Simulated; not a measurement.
# Cu2CaS2, PBE: a self-consistent calculation at fixed positions

Program: an electronic-structure code (development build), plane waves with its own PAW datasets. The cell is strained, with displaced atoms. It was generated, and needn't be a real material.

## Input

Lengths are in Å, energies in eV and positions fractional. Keys for the starting density, mixing and convergence are left out.

```yaml
crystal:
  lattice:
    - [2.027471, 3.381785, 0.021065]
    - [-2.01879, 3.376774, 0.019939]
    - [0.001865, 0.039194, 6.598888]
  atoms:
    - { symbol: Cu, position: [0.349566, 0.353926, 0.341958] }
    - { symbol: Cu, position: [0.659966, 0.639446, 0.621763] }
    - { symbol: Ca, position: [0.009613, 0.990724, 0.014829] }
    - { symbol: S, position: [0.33807, 0.288205, 0.760681] }
    - { symbol: S, position: [0.687188, 0.64071, 0.244602] }
kpoints:
  mp_grid: { grid: [5, 5, 3], shift: [0.0, 0.5, 0.5] }
magnetization:
  spin_polarized: false
scf:
  occupations: { method: fermi_dirac }
  lower_state_search: "off"
hamiltonian:
  pseudopotentials: { kind: paw }
  xc: pbe
basis:
  ecutwfc: 420
```

## Result

- Free energy: -16875.6797 eV per cell, -3375.1359 eV per atom (its zero depends on the PAW datasets)
- Energy extrapolated to zero smearing: -16875.6796 eV per cell
- Valence electrons: 60
- k-points at the start of the run: 38
- Spin: not polarised

Electrons near each atom are the smooth valence density's integral over a sphere (radii in Å: Cu 1.40, Ca 1.40, S 1.32). The spheres may overlap, only waves up to 11 Å⁻¹ are summed, and the values aren't ionic charges.

| Atom | Electrons |
|---|---|
| Cu 1 | 18.57 |
| Cu 2 | 18.42 |
| Ca 3 | 8.56 |
| S 4 | 5.39 |
| S 5 | 5.54 |

Long-wave Fourier components of the smooth valence density, as its integral over the cell times exp(-iG·r), in electrons:

| h k l | d, Å | Re | Im |
|---|---|---|---|
| 0 0 1 | 6.598 | -13.6 | -3.34 |
| 1 0 0 | 3.475 | -14.1 | 0.37 |
| 0 1 0 | 3.468 | -15.9 | -0.70 |
| 1 1 0 | 3.379 | -6.60 | -0.47 |
| 0 0 2 | 3.299 | -5.65 | -2.25 |
| 1 0 1 | 3.083 | 2.20 | -2.05 |
| 0 1 1 | 3.077 | 4.45 | -0.05 |
| 1 0 -1 | 3.067 | 29.7 | -3.71 |
| 0 1 -1 | 3.062 | 30.0 | -3.13 |
| 1 1 1 | 3.022 | 28.0 | 1.71 |
| 1 1 -1 | 2.993 | -6.29 | 3.14 |
| 1 0 2 | 2.401 | 29.5 | 3.37 |
| 0 1 2 | 2.397 | 28.4 | 5.39 |
| 1 0 -2 | 2.385 | -12.1 | 5.18 |

This state isn't known to be the ground state.
